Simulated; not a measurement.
# Cl3Al, r2SCAN: a self-consistent calculation at fixed positions

Program: an electronic-structure code (development build), plane waves with its own PAW datasets. The cell is strained, with displaced atoms. It was generated, and needn't be a real material.

## Input

Lengths are in Å, energies in eV and positions fractional. Keys for the starting density, mixing and convergence are left out.

```yaml
crystal:
  lattice:
    - [3.467393, -0.004307, -0.000497]
    - [-1.737427, 3.048293, -0.01015]
    - [-0.001216, -0.029404, 8.591708]
  atoms:
    - { symbol: Cl, position: [0.931397, 0.935447, 0.003239] }
    - { symbol: Cl, position: [0.30939, 0.714208, 0.329873] }
    - { symbol: Cl, position: [0.656277, 0.294443, 0.664278] }
    - { symbol: Al, position: [0.056215, 0.026357, 0.503042] }
kpoints:
  mp_grid: { grid: [6, 6, 2], shift: [0.0, 0.5, 0.5] }
magnetization:
  spin_polarized: false
scf:
  occupations: { method: fermi_dirac, width: 0.0288 }
  lower_state_search: "off"
hamiltonian:
  pseudopotentials: { kind: paw }
  xc: r2scan
basis:
  ecutwfc: 500
```

## Result

- Free energy: -3793.6614 eV per cell, -948.4153 eV per atom (its zero depends on the PAW datasets)
- Energy extrapolated to zero smearing: -3793.6559 eV per cell
- Valence electrons: 24
- k-points at the start of the run: 36
- Spin: not polarised

Electrons near each atom are the smooth valence density's integral over a sphere (radii in Å: Cl 1.28, Al 1.40). The spheres may overlap, only waves up to 11 Å⁻¹ are summed, and the values aren't ionic charges.

| Atom | Electrons |
|---|---|
| Cl 1 | 6.02 |
| Cl 2 | 6.21 |
| Cl 3 | 6.24 |
| Al 4 | 2.10 |

Long-wave Fourier components of the smooth valence density, as the integral over the cell of the density times exp(-iG·r), in electrons:

| h k l | d, Å | Re | Im |
|---|---|---|---|
| 0 0 1 | 8.592 | -1.97 | -0.22 |
| 0 0 2 | 4.296 | 1.46 | -0.39 |
| 0 1 0 | 3.046 | 1.97 | 1.39 |
| 1 -1 0 | 3.017 | -1.25 | -0.71 |
| 1 0 0 | 3.010 | 0.36 | 0.99 |
| 0 1 -1 | 2.877 | -1.97 | 1.59 |
| 0 1 1 | 2.865 | 8.88 | 1.22 |
| 0 0 3 | 2.864 | 9.22 | 0.17 |
| 1 -1 1 | 2.849 | 8.99 | 1.05 |
| 1 0 -1 | 2.844 | 8.96 | 2.11 |
| 1 -1 -1 | 2.844 | 1.70 | 0.04 |
| 1 0 1 | 2.838 | -0.65 | 0.92 |
| 0 1 -2 | 2.493 | 7.30 | 0.75 |
| 0 1 2 | 2.477 | -1.34 | 0.82 |

This state isn't known to be the ground state.
